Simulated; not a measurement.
# CdYb, a composed functional: a self-consistent calculation at fixed positions

Program: an electronic-structure code (development build), plane waves with its own PAW datasets. The cell is a known structure type with other elements put in, at an estimated volume. It was generated, and needn't be a real material.

## Input

Lengths are in Å, energies in eV and positions fractional. Keys for the starting density, mixing and convergence are left out.

```yaml
crystal:
  lattice:
    - [0.0, 2.973068, 2.973068]
    - [2.973068, 0.0, 2.973068]
    - [2.973068, 2.973068, 0.0]
  atoms:
    - { symbol: Cd, position: [0.0, 0.0, 0.0] }
    - { symbol: Yb, position: [0.5, 0.5, 0.5] }
kpoints:
  mp_grid: { grid: [3, 3, 3], shift: [0, 0, 0] }
magnetization:
  spin_polarized: false
scf:
  occupations: { method: fermi_dirac, width: 0.0917 }
hamiltonian:
  pseudopotentials: { kind: paw }
  xc: { exchange: pbesol, correlation: pbesol, exx: { coeff: 0.357 } }
basis:
  ecutwfc: 420
```

## Result

The hybrid ran on the mesh above. Its free energy and density were then corrected to a 5×5×5 mesh, by adding the change that a PBEsol run showed between the two meshes.

- Free energy: -21935.2078 eV per cell, -10967.6039 eV per atom (its zero depends on the PAW datasets)
- Valence electrons: 44
- k-points at the start of the run: 4
- Spin: not polarised

Electrons near each atom are the smooth valence density's integral over a sphere (radii in Å: Cd 1.40, Yb 1.40). The spheres may overlap, only waves up to 11 Å⁻¹ are summed, and the values aren't ionic charges.

| Atom | Electrons |
|---|---|
| Cd 1 | 18.90 |
| Yb 2 | 22.21 |

Long-wave Fourier components of the smooth valence density, as the integral over the cell of the density times exp(-iG·r), in electrons:

| h k l | d, Å | Re | Im |
|---|---|---|---|
| 0 1 0 | 3.433 | -3.17 | 0.00 |
| 1 0 0 | 3.433 | -3.17 | 0.00 |
| 1 1 1 | 3.433 | -3.17 | 0.00 |
| 0 0 1 | 3.433 | -3.17 | 0.00 |
| 0 1 1 | 2.973 | 29.8 | 0.00 |
| 1 0 1 | 2.973 | 29.8 | 0.00 |
| 1 1 0 | 2.973 | 29.8 | 0.00 |
| 0 1 -1 | 2.102 | 22.6 | 0.00 |
| 1 0 -1 | 2.102 | 22.6 | 0.00 |
| 1 1 2 | 2.102 | 22.6 | 0.00 |
| 1 2 1 | 2.102 | 22.6 | 0.00 |
| 1 -1 0 | 2.102 | 22.6 | 0.00 |
| 2 1 1 | 2.102 | 22.6 | 0.00 |
| 0 1 2 | 1.793 | -2.67 | 0.00 |

A later search on this cell and these settings reached a state 36 meV per atom lower, so the state above isn't the ground state.
